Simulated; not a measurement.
# Mg3NF3, a composed functional: a self-consistent calculation at fixed positions

Program: an electronic-structure code (development build), plane waves with its own PAW datasets. The cell matches entry 1528307 of the Crystallography Open Database, at 0.994 times its volume per atom.

## Input

Lengths are in Å, energies in eV and positions fractional. Keys for the starting density, mixing and convergence are left out.

```yaml
crystal:
  lattice:
    - [4.208064, 0.0, 0.0]
    - [0.0, 4.208064, 0.0]
    - [0.0, 0.0, 4.208064]
  atoms:
    - { symbol: Mg, position: [0.0, 0.5, 0.5] }
    - { symbol: Mg, position: [0.5, 0.0, 0.5] }
    - { symbol: Mg, position: [0.5, 0.5, 0.0] }
    - { symbol: "N", position: [0.5, 0.5, 0.5] }
    - { symbol: F, position: [0.5, 0.0, 0.0] }
    - { symbol: F, position: [0.0, 0.5, 0.0] }
    - { symbol: F, position: [0.0, 0.0, 0.5] }
kpoints:
  mp_grid: { grid: [3, 3, 3], shift: [0, 0, 0] }
magnetization:
  spin_polarized: false
scf:
  occupations: { method: fermi_dirac, width: 0.1144 }
hamiltonian:
  pseudopotentials: { kind: paw }
  xc:
    exchange: pbe
    correlation: pbe
    exx: { coeff: 0.169, omega: 0.273 }
basis:
  ecutwfc: 420
```

## Result

The hybrid ran on the mesh above. Its free energy and density were then corrected to a 4×4×4 mesh, by adding the change that a PBE run showed between the two meshes.

- Free energy: -8590.1791 eV per cell, -1227.1684 eV per atom (its zero depends on the PAW datasets)
- Valence electrons: 56
- k-points at the start of the run: 4
- Spin: not polarised

Electrons near each atom are the smooth valence density's integral over a sphere (radii in Å: Mg 1.40, N 1.02, F 0.96). The spheres may overlap, only waves up to 11 Å⁻¹ are summed, and the values aren't ionic charges.

| Atom | Electrons |
|---|---|
| Mg 1 | 9.60 |
| Mg 2 | 9.60 |
| Mg 3 | 9.60 |
| N 4 | 5.03 |
| F 5 | 6.78 |
| F 6 | 6.78 |
| F 7 | 6.78 |

Long-wave Fourier components of the smooth valence density, as its integral over the cell times exp(-iG·r), in electrons:

| h k l | d, Å | Re | Im |
|---|---|---|---|
| 0 0 1 | 4.208 | -6.29 | 0.00 |
| 0 1 0 | 4.208 | -6.29 | 0.00 |
| 1 0 0 | 4.208 | -6.29 | 0.00 |
| 0 1 1 | 2.976 | -8.87 | 0.00 |
| 0 1 -1 | 2.976 | -8.87 | 0.00 |
| 1 0 1 | 2.976 | -8.87 | 0.00 |
| 1 0 -1 | 2.976 | -8.87 | 0.00 |
| 1 1 0 | 2.976 | -8.87 | 0.00 |
| 1 -1 0 | 2.976 | -8.87 | 0.00 |
| 1 1 1 | 2.429 | 2.01 | 0.00 |
| 1 1 -1 | 2.429 | 2.01 | 0.00 |
| 1 -1 1 | 2.429 | 2.01 | 0.00 |
| 1 -1 -1 | 2.429 | 2.01 | 0.00 |
| 0 0 2 | 2.104 | 32.9 | 0.00 |

This state isn't known to be the ground state.
